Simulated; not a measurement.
# Tm3SiMn3Ga2, r2SCAN: a self-consistent calculation at fixed positions

Program: an electronic-structure code (development build), plane waves with its own PAW datasets. The cell is strained, with displaced atoms. It was generated, and needn't be a real material.

## Input

Lengths are in Å, energies in eV and positions fractional. Keys for the starting density, mixing and convergence are left out.

```yaml
crystal:
  lattice:
    - [3.323339, 6.124093, -0.089939]
    - [-3.340985, 6.134281, 0.07275]
    - [-0.099128, -0.006047, 4.22622]
  atoms:
    - { symbol: Tm, position: [0.580448, 0.417115, 0.506341] }
    - { symbol: Tm, position: [0.404363, 0.074203, 0.466447] }
    - { symbol: Tm, position: [0.042033, 0.588568, 0.542369] }
    - { symbol: Si, position: [3.2e-05, 0.997875, 0.493463] }
    - { symbol: Mn, position: [0.255664, 0.741551, 0.970044] }
    - { symbol: Mn, position: [0.724679, 0.014732, 0.98451] }
    - { symbol: Mn, position: [0.959964, 0.282283, 0.030327] }
    - { symbol: Ga, position: [0.278266, 0.356238, 0.986797] }
    - { symbol: Ga, position: [0.625133, 0.642921, 0.011201] }
kpoints:
  mp_grid: { grid: [3, 3, 4], shift: [0.5, 0.5, 0.0] }
magnetization:
  spin_polarized: true
scf:
  occupations: { method: fermi_dirac }
hamiltonian:
  pseudopotentials: { kind: paw }
  xc: r2scan
basis:
  ecutwfc: 500
```

## Result

- Free energy: -58700.6503 eV per cell, -6522.2945 eV per atom (its zero depends on the PAW datasets)
- Energy extrapolated to zero smearing: -58700.4863 eV per cell
- Valence electrons: 144
- k-points at the start of the run: 19
- Spin: collinear
- Total spin moment of the cell: about 2.4 μB

Electrons near each atom are the smooth valence density's integral over a sphere (radii in Å: Tm 1.40, Si 1.40, Mn 1.40, Ga 1.40). The spheres may overlap, only waves up to 11 Å⁻¹ are summed, and the values aren't ionic charges. The spin moments are the program's own, from other spheres that don't overlap.

| Atom | Electrons | Spin moment, μB |
|---|---|---|
| Tm 1 | 20.95 | -1.71 |
| Tm 2 | 20.94 | 1.63 |
| Tm 3 | 21.02 | -1.67 |
| Si 4 | 3.39 | -0.01 |
| Mn 5 | 14.37 | -3.47 |
| Mn 6 | 14.06 | 3.99 |
| Mn 7 | 14.27 | 3.61 |
| Ga 8 | 12.71 | -0.02 |
| Ga 9 | 12.48 | 0.00 |

Long-wave Fourier components of the smooth valence density, as its integral over the cell times exp(-iG·r), in electrons:

| h k l | d, Å | Re | Im |
|---|---|---|---|
| 1 1 0 | 6.129 | -6.65 | 9.96 |
| 0 1 0 | 5.859 | -18.5 | -9.52 |
| 1 0 0 | 5.844 | -12.0 | -7.05 |
| 0 0 1 | 4.223 | 1.12 | 2.96 |
| 1 0 -1 | 3.495 | 9.16 | 0.85 |
| 0 1 1 | 3.494 | 1.68 | 0.08 |
| 1 2 0 | 3.487 | -19.1 | 10.3 |
| 1 1 -1 | 3.482 | 20.6 | -14.7 |
| 2 1 0 | 3.478 | -0.26 | 21.3 |
| 1 1 1 | 3.473 | 3.87 | -9.59 |
| 0 1 -1 | 3.361 | 14.6 | 12.5 |
| 1 0 1 | 3.354 | 12.5 | 9.91 |
| 1 -1 0 | 3.329 | -14.3 | -6.43 |
| 2 2 0 | 3.065 | 10.7 | -20.3 |

This state isn't known to be the ground state. An open f shell has many self-consistent states, and a run often ends in a higher one.
